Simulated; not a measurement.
# Rb, PBE: a self-consistent calculation at fixed positions

Program: an electronic-structure code (development build), plane waves with its own PAW datasets. The cell is a known structure type with other elements put in, then strained and with its atoms displaced. It was generated, and needn't be a real material.

## Input

Lengths are in Å, energies in eV and positions fractional. Keys for the starting density, mixing and convergence are left out.

```yaml
crystal:
  lattice:
    - [-2.331829, 2.36592, 1.962842]
    - [2.298614, -2.368069, 1.925185]
    - [2.328781, 2.365022, -1.965447]
  atoms:
    - { symbol: Rb, position: [0.986728, 0.061154, 0.049809] }
kpoints:
  mp_grid: { grid: [6, 6, 5], shift: [0.0, 0.0, 0.5] }
magnetization:
  spin_polarized: false
scf:
  occupations: { method: fermi_dirac, width: 0.0117 }
  lower_state_search: "off"
hamiltonian:
  pseudopotentials: { kind: paw }
  xc: pbe
basis:
  ecutwfc: 420
```

## Result

- Free energy: -3266.6187 eV per cell, -3266.6187 eV per atom (its zero depends on the PAW datasets)
- Energy extrapolated to zero smearing: -3266.6181 eV per cell
- Valence electrons: 9
- k-points at the start of the run: 92
- Spin: not polarised

Electrons near each atom are the smooth valence density's integral over a sphere (radii in Å: Rb 1.40). The spheres may overlap, only waves up to 11 Å⁻¹ are summed, and the values aren't ionic charges.

| Atom | Electrons |
|---|---|
| Rb 1 | 7.50 |

Long-wave Fourier components of the smooth valence density, as its integral over the cell times exp(-iG·r), in electrons:

| h k l | d, Å | Re | Im |
|---|---|---|---|
| 1 -1 0 | 3.310 | 4.12 | 2.08 |
| 0 0 1 | 3.306 | 4.37 | -1.41 |
| 0 1 -1 | 3.005 | 4.12 | -0.29 |
| 1 0 -1 | 3.002 | 3.81 | 1.59 |
| 1 0 0 | 3.002 | 4.12 | 0.34 |
| 0 1 0 | 2.951 | 3.76 | -1.52 |
| 1 -1 1 | 2.365 | 2.79 | 0.44 |
| 1 -1 -1 | 2.313 | 1.91 | 1.90 |
| 1 1 -1 | 1.944 | 1.68 | 0.02 |
| 0 1 -2 | 1.858 | 1.40 | 0.35 |
| 2 -1 0 | 1.858 | 1.23 | 0.75 |
| 1 -2 1 | 1.847 | 1.21 | 0.72 |
| 2 -1 -1 | 1.845 | 0.91 | 1.07 |
| 1 0 -2 | 1.844 | 1.07 | 0.92 |

This state isn't known to be the ground state.
